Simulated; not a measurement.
# P2Rb2H4O8, a composed functional: a self-consistent calculation at fixed positions

Program: an electronic-structure code (development build), plane waves with its own PAW datasets. The cell is disordered. It was generated, and needn't be a real material.

## Input

Lengths are in Å, energies in eV and positions fractional. Keys for the starting density, mixing and convergence are left out.

```yaml
crystal:
  lattice:
    - [6.938844, 1.616886, -0.77512]
    - [0.151082, 6.362287, -0.345356]
    - [-0.660321, -0.120256, 5.134805]
  atoms:
    - { symbol: P, position: [0.018015, 0.327395, 0.130858] }
    - { symbol: P, position: [0.038739, 0.634559, 0.807383] }
    - { symbol: Rb, position: [0.54192, 0.27117, 0.709188] }
    - { symbol: Rb, position: [0.212824, 0.844758, 0.385132] }
    - { symbol: H, position: [0.086708, 0.446509, 0.499333] }
    - { symbol: H, position: [0.389215, 0.882765, 0.969101] }
    - { symbol: O, position: [0.545751, 0.507049, 0.232334] }
    - { symbol: O, position: [0.996765, 0.021453, 0.830259] }
    - { symbol: O, position: [0.830193, 0.887503, 0.986223] }
    - { symbol: O, position: [0.02141, 0.255608, 0.637897] }
    - { symbol: H, position: [0.764626, 0.661517, 0.830735] }
    - { symbol: H, position: [0.7928, 0.805548, 0.589879] }
    - { symbol: O, position: [0.681866, 0.051172, 0.233021] }
    - { symbol: O, position: [0.239027, 0.131187, 0.921358] }
    - { symbol: O, position: [0.285348, 0.418678, 0.09608] }
    - { symbol: O, position: [0.795096, 0.302013, 0.342256] }
kpoints:
  mp_grid: { grid: [3, 3, 4], shift: [0.0, 0.5, 0.5] }
magnetization:
  spin_polarized: false
scf:
  occupations: { method: fermi_dirac, width: 0.0315 }
  lower_state_search: "off"
hamiltonian:
  pseudopotentials: { kind: paw }
  xc: { exchange: slater, correlation: none }
basis:
  ecutwfc: 420
```

## Result

- Free energy: -11894.0181 eV per cell, -743.3761 eV per atom (its zero depends on the PAW datasets)
- Energy extrapolated to zero smearing: -11894.0029 eV per cell
- Valence electrons: 80
- k-points at the start of the run: 18
- Spin: not polarised

Electrons near each atom are the smooth valence density's integral over a sphere (radii in Å: P 1.39, Rb 1.40, H 0.66, O 0.95). The spheres may overlap, only waves up to 11 Å⁻¹ are summed, and the values aren't ionic charges.

| Atom | Electrons |
|---|---|
| P 1 | 4.01 |
| P 2 | 4.11 |
| Rb 3 | 7.43 |
| Rb 4 | 7.45 |
| H 5 | 0.52 |
| H 6 | 0.41 |
| O 7 | 5.19 |
| O 8 | 5.26 |
| O 9 | 5.28 |
| O 10 | 5.28 |
| H 11 | 0.43 |
| H 12 | 0.45 |
| O 13 | 5.17 |
| O 14 | 5.27 |
| O 15 | 5.31 |
| O 16 | 5.22 |

Long-wave Fourier components of the smooth valence density, as its integral over the cell times exp(-iG·r), in electrons:

| h k l | d, Å | Re | Im |
|---|---|---|---|
| 1 0 0 | 6.756 | 9.45 | -0.59 |
| 0 1 0 | 6.163 | 4.85 | -16.1 |
| 1 1 0 | 5.229 | 10.1 | 4.81 |
| 0 0 1 | 5.031 | 8.35 | -2.64 |
| 1 0 -1 | 4.552 | -2.50 | -12.1 |
| 1 -1 0 | 4.086 | 6.39 | 1.68 |
| 1 1 -1 | 4.031 | -8.40 | 15.7 |
| 0 1 -1 | 3.939 | 0.51 | -5.77 |
| 0 1 1 | 3.857 | 6.87 | 7.41 |
| 1 0 1 | 3.662 | 4.91 | 6.57 |
| 1 -1 -1 | 3.378 | 9.22 | -4.49 |
| 2 0 0 | 3.378 | -2.21 | -4.78 |
| 1 1 1 | 3.322 | -7.37 | 1.83 |
| 2 1 0 | 3.322 | -10.5 | -4.98 |

This state isn't known to be the ground state.
